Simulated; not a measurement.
# Cu2CaS2, a composed functional: a self-consistent calculation at fixed positions

Program: an electronic-structure code (development build), plane waves with its own PAW datasets. The cell is strained, with displaced atoms. It was generated, and needn't be a real material.

## Input

Lengths are in Å, energies in eV and positions fractional. Keys for the starting density, mixing and convergence are left out.

```yaml
crystal:
  lattice:
    - [1.996357, 3.462349, 0.039161]
    - [-2.012092, 3.471433, 0.029749]
    - [0.015582, 0.065868, 6.541691]
  atoms:
    - { symbol: Cu, position: [0.325996, 0.359278, 0.369383], spin: 1.0 }
    - { symbol: Cu, position: [0.693223, 0.663786, 0.617003], spin: 1.0 }
    - { symbol: Ca, position: [0.00631, 0.998087, 0.003913] }
    - { symbol: S, position: [0.282545, 0.387924, 0.71899] }
    - { symbol: S, position: [0.760656, 0.593076, 0.236206] }
kpoints:
  mp_grid: { grid: [3, 3, 2], shift: [0, 0, 0] }
magnetization:
  spin_polarized: true
scf:
  occupations: { method: fermi_dirac }
hamiltonian:
  pseudopotentials: { kind: paw }
  xc: { preset: r2scan0, exx: 0.062 }
basis:
  ecutwfc: 500
```

## Result

The hybrid ran on the mesh above. Its free energy and density were then corrected to a 5×5×3 mesh, by adding the change that an r2SCAN run showed between the two meshes.

- Free energy: -16899.5490 eV per cell, -3379.9098 eV per atom (its zero depends on the PAW datasets)
- Valence electrons: 60
- k-points at the start of the run: 10
- Spin: collinear, with every site's spin moment under 0.01 μB

Electrons near each atom are the smooth valence density's integral over a sphere (radii in Å: Cu 1.40, Ca 1.40, S 1.32). The spheres may overlap, only waves up to 11 Å⁻¹ are summed, and the values aren't ionic charges.

| Atom | Electrons |
|---|---|
| Cu 1 | 18.67 |
| Cu 2 | 18.60 |
| Ca 3 | 8.46 |
| S 4 | 5.54 |
| S 5 | 5.56 |

Long-wave Fourier components of the smooth valence density, as its integral over the cell times exp(-iG·r), in electrons:

| h k l | d, Å | Re | Im |
|---|---|---|---|
| 0 0 1 | 6.541 | -17.4 | -1.36 |
| 0 1 0 | 3.477 | -16.9 | 1.06 |
| 1 1 0 | 3.466 | -13.1 | 2.18 |
| 1 0 0 | 3.463 | -6.62 | 0.60 |
| 0 0 2 | 3.270 | 0.57 | -1.98 |
| 1 1 1 | 3.088 | 29.7 | -3.18 |
| 1 0 1 | 3.079 | 0.80 | -0.15 |
| 0 1 1 | 3.078 | 4.31 | 0.79 |
| 0 1 -1 | 3.063 | 31.4 | -2.87 |
| 1 0 -1 | 3.043 | 27.6 | -1.38 |
| 1 1 -1 | 3.038 | 3.37 | 0.17 |
| 1 1 2 | 2.403 | -16.0 | 1.14 |
| 1 0 2 | 2.395 | 28.1 | 0.14 |
| 0 1 2 | 2.389 | 27.6 | 0.88 |

This state isn't known to be the ground state.
